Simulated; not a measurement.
# Cd4P6Br2, a composed functional: a self-consistent calculation at fixed positions

Program: an electronic-structure code (development build), plane waves with its own PAW datasets. The cell is strained, with displaced atoms. It was generated, and needn't be a real material.

## Input

Lengths are in Å, energies in eV and positions fractional. Keys for the starting density, mixing and convergence are left out.

```yaml
crystal:
  lattice:
    - [3.799535, 4.445747, -0.130085]
    - [4.018736, -4.640562, 0.083987]
    - [1.346255, 0.142116, -7.693837]
  atoms:
    - { symbol: Cd, position: [0.159432, 0.861354, 0.982417] }
    - { symbol: Cd, position: [0.870369, 0.136901, 0.485163] }
    - { symbol: Cd, position: [0.66042, 0.346472, 0.937256] }
    - { symbol: Cd, position: [0.371144, 0.646294, 0.413627] }
    - { symbol: P, position: [0.152609, 0.101867, 0.690846] }
    - { symbol: P, position: [0.08141, 0.194375, 0.204051] }
    - { symbol: P, position: [0.064841, 0.455921, 0.00562] }
    - { symbol: P, position: [0.454723, 0.05148, 0.493864] }
    - { symbol: P, position: [0.396344, 0.333402, 0.214968] }
    - { symbol: P, position: [0.322427, 0.428476, 0.723167] }
    - { symbol: Br, position: [0.61246, 0.887309, 0.933599] }
    - { symbol: Br, position: [0.851083, 0.619422, 0.44052] }
kpoints:
  mp_grid: { grid: [3, 3, 3], shift: [0.5, 0.5, 0.5] }
magnetization:
  spin_polarized: false
scf:
  occupations: { method: gaussian, width: 0.0982 }
  lower_state_search: "off"
hamiltonian:
  pseudopotentials: { kind: paw }
  xc: { exchange: rpw86, correlation: pbe }
basis:
  ecutwfc: 420
```

## Result

- Free energy: -43455.0382 eV per cell, -3621.2532 eV per atom (its zero depends on the PAW datasets)
- Energy extrapolated to zero smearing: -43455.0382 eV per cell
- Valence electrons: 124
- k-points at the start of the run: 14
- Spin: not polarised

Electrons near each atom are the smooth valence density's integral over a sphere (radii in Å: Cd 1.40, P 1.39, Br 1.40). The spheres may overlap, only waves up to 11 Å⁻¹ are summed, and the values aren't ionic charges.

| Atom | Electrons |
|---|---|
| Cd 1 | 18.78 |
| Cd 2 | 18.98 |
| Cd 3 | 18.79 |
| Cd 4 | 18.75 |
| P 5 | 4.79 |
| P 6 | 5.22 |
| P 7 | 4.70 |
| P 8 | 4.54 |
| P 9 | 4.90 |
| P 10 | 4.53 |
| Br 11 | 6.11 |
| Br 12 | 6.07 |

Long-wave Fourier components of the smooth valence density, as its integral over the cell times exp(-iG·r), in electrons:

| h k l | d, Å | Re | Im |
|---|---|---|---|
| 0 0 1 | 7.679 | 0.96 | -2.30 |
| 0 1 0 | 6.033 | 1.20 | -6.04 |
| 1 0 0 | 5.707 | -0.28 | -4.92 |
| 0 1 1 | 5.020 | 6.60 | 5.38 |
| 1 0 1 | 4.986 | -8.03 | -3.35 |
| 1 -1 0 | 4.535 | -10.0 | 3.67 |
| 0 1 -1 | 4.509 | -7.08 | -3.89 |
| 1 0 -1 | 4.260 | 5.85 | -3.21 |
| 1 -1 1 | 3.987 | 5.57 | -47.1 |
| 1 1 0 | 3.842 | 47.1 | -5.35 |
| 0 0 2 | 3.840 | 50.1 | 31.3 |
| 1 -1 -1 | 3.828 | -20.5 | -43.4 |
| 1 1 1 | 3.714 | 0.02 | -0.27 |
| 1 0 2 | 3.457 | 1.47 | -2.75 |

This state isn't known to be the ground state.
